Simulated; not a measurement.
# Ir4Er2, r2SCAN: a self-consistent calculation at fixed positions

Program: an electronic-structure code (development build), plane waves with its own PAW datasets. The cell matches entry 1524078 of the Crystallography Open Database, at 0.989 times its volume per atom.

## Input

Lengths are in Å, energies in eV and positions fractional. Keys for the starting density, mixing and convergence are left out.

```yaml
crystal:
  lattice:
    - [0.0, 3.73024323, 3.73024323]
    - [3.73024323, 0.0, 3.73024323]
    - [3.73024323, 3.73024323, 0.0]
  atoms:
    - { symbol: Ir, position: [0.625, 0.625, 0.625] }
    - { symbol: Ir, position: [0.125, 0.625, 0.625] }
    - { symbol: Ir, position: [0.625, 0.625, 0.125] }
    - { symbol: Ir, position: [0.625, 0.125, 0.625] }
    - { symbol: Er, position: [0.0, 0.0, 0.0] }
    - { symbol: Er, position: [0.25, 0.25, 0.25] }
kpoints:
  mp_grid: { grid: [4, 4, 4], shift: [0.0, 0.0, 0.0] }
magnetization:
  spin_polarized: true
scf:
  occupations: { method: gaussian, width: 0.2805 }
hamiltonian:
  pseudopotentials: { kind: paw }
  xc: r2scan
basis:
  ecutwfc: 500
```

## Result

- Free energy: -71999.4511 eV per cell, -11999.9085 eV per atom (its zero depends on the PAW datasets)
- Energy extrapolated to zero smearing: -71999.3641 eV per cell
- Valence electrons: 112
- k-points at the start of the run: 36 (the crystal's symmetry wasn't imposed)
- Spin: collinear
- Total spin moment of the cell: about 5.9 μB

Electrons near each atom are the smooth valence density's integral over a sphere (radii in Å: Ir 1.40, Er 1.40). The spheres may overlap, only waves up to 11 Å⁻¹ are summed, and the values aren't ionic charges. The spin moments are the program's own, from other spheres that don't overlap.

| Atom | Electrons | Spin moment, μB |
|---|---|---|
| Ir 1 | 16.27 | -0.02 |
| Ir 2 | 16.27 | -0.02 |
| Ir 3 | 16.27 | -0.02 |
| Ir 4 | 16.27 | -0.02 |
| Er 5 | 19.95 | 2.95 |
| Er 6 | 19.95 | 2.95 |

Long-wave Fourier components of the smooth valence density, as its integral over the cell times exp(-iG·r), in electrons:

| h k l | d, Å | Re | Im |
|---|---|---|---|
| 0 1 0 | 4.307 | -0.97 | 0.97 |
| 1 0 0 | 4.307 | -0.97 | 0.97 |
| 0 0 1 | 4.307 | -0.97 | 0.97 |
| 1 1 1 | 4.307 | -0.97 | -0.97 |
| 1 -1 0 | 2.638 | 26.0 | 0.00 |
| 0 1 -1 | 2.638 | 26.0 | 0.00 |
| 1 0 -1 | 2.638 | 26.0 | 0.00 |
| 1 1 2 | 2.638 | 26.0 | 0.00 |
| 1 2 1 | 2.638 | 26.0 | 0.00 |
| 2 1 1 | 2.638 | 26.0 | 0.00 |
| 0 2 1 | 2.249 | 21.3 | 21.3 |
| 1 1 -1 | 2.249 | 21.3 | -21.3 |
| 1 2 0 | 2.249 | 21.3 | 21.3 |
| 2 0 1 | 2.249 | 21.3 | 21.3 |

This state isn't known to be the ground state. An open f shell has many self-consistent states, and a run often ends in a higher one.
